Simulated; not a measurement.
# Ga4Li4S8, r2SCAN: a self-consistent calculation at fixed positions

Program: an electronic-structure code (development build), plane waves with its own PAW datasets. The cell is strained, with displaced atoms. It was generated, and needn't be a real material.

## Input

Lengths are in Å, energies in eV and positions fractional. Keys for the starting density, mixing and convergence are left out.

```yaml
crystal:
  lattice:
    - [6.480586, -0.021281, -0.050261]
    - [-0.02569, 7.688819, -0.086754]
    - [-0.047978, -0.0686, 6.084294]
  atoms:
    - { symbol: Ga, position: [0.06141, 0.862936, 0.576239] }
    - { symbol: Ga, position: [0.952521, 0.125982, 0.115693] }
    - { symbol: Ga, position: [0.440917, 0.391981, 0.136864] }
    - { symbol: Ga, position: [0.555538, 0.641438, 0.573477] }
    - { symbol: Li, position: [0.419744, 0.905935, 0.091988] }
    - { symbol: Li, position: [0.581394, 0.103317, 0.63338] }
    - { symbol: Li, position: [0.075457, 0.390357, 0.639098] }
    - { symbol: Li, position: [0.938942, 0.627584, 0.122734] }
    - { symbol: S, position: [0.075956, 0.885503, 0.994554] }
    - { symbol: S, position: [0.954196, 0.1548, 0.487333] }
    - { symbol: S, position: [0.42288, 0.411206, 0.512644] }
    - { symbol: S, position: [0.541195, 0.60645, 0.981475] }
    - { symbol: S, position: [0.886071, 0.642622, 0.500337] }
    - { symbol: S, position: [0.079951, 0.386452, 0.002751] }
    - { symbol: S, position: [0.56897, 0.109453, 0.982635] }
    - { symbol: S, position: [0.390747, 0.840055, 0.487713] }
kpoints:
  mp_grid: { grid: [3, 3, 3], shift: [0.0, 0.5, 0.0] }
magnetization:
  spin_polarized: false
scf:
  occupations: { method: gaussian, width: 0.0111 }
  lower_state_search: "off"
hamiltonian:
  pseudopotentials: { kind: paw }
  xc: r2scan
basis:
  ecutwfc: 500
```

## Result

- Free energy: -23242.6912 eV per cell, -1452.6682 eV per atom (its zero depends on the PAW datasets)
- Energy extrapolated to zero smearing: -23242.6912 eV per cell
- Valence electrons: 112
- k-points at the start of the run: 14
- Spin: not polarised

Electrons near each atom are the smooth valence density's integral over a sphere (radii in Å: Ga 1.40, Li 1.40, S 1.32). The spheres may overlap, only waves up to 11 Å⁻¹ are summed, and the values aren't ionic charges.

| Atom | Electrons |
|---|---|
| Ga 1 | 12.35 |
| Ga 2 | 12.31 |
| Ga 3 | 12.37 |
| Ga 4 | 13.11 |
| Li 5 | 3.44 |
| Li 6 | 2.92 |
| Li 7 | 3.28 |
| Li 8 | 3.12 |
| S 9 | 5.49 |
| S 10 | 5.42 |
| S 11 | 5.67 |
| S 12 | 5.58 |
| S 13 | 5.63 |
| S 14 | 5.46 |
| S 15 | 5.43 |
| S 16 | 5.76 |

Long-wave Fourier components of the smooth valence density, as the integral over the cell of the density times exp(-iG·r), in electrons:

| h k l | d, Å | Re | Im |
|---|---|---|---|
| 0 1 0 | 7.687 | -2.33 | 3.76 |
| 1 0 0 | 6.480 | -0.04 | -3.58 |
| 0 0 1 | 6.083 | -3.53 | -4.46 |
| 1 -1 0 | 4.971 | 23.6 | 3.15 |
| 1 1 0 | 4.938 | 24.6 | -2.56 |
| 0 1 -1 | 4.823 | 15.8 | -23.3 |
| 0 1 1 | 4.718 | -11.7 | -21.0 |
| 1 0 -1 | 4.470 | 1.42 | -0.05 |
| 1 0 1 | 4.400 | -0.37 | -1.33 |
| 1 1 -1 | 3.884 | -5.65 | 11.5 |
| 1 -1 1 | 3.854 | 0.94 | 1.02 |
| 1 -1 -1 | 3.845 | -6.68 | 11.0 |
| 0 2 0 | 3.844 | 0.66 | -0.56 |
| 1 1 1 | 3.785 | 0.99 | 2.90 |

This state isn't known to be the ground state.
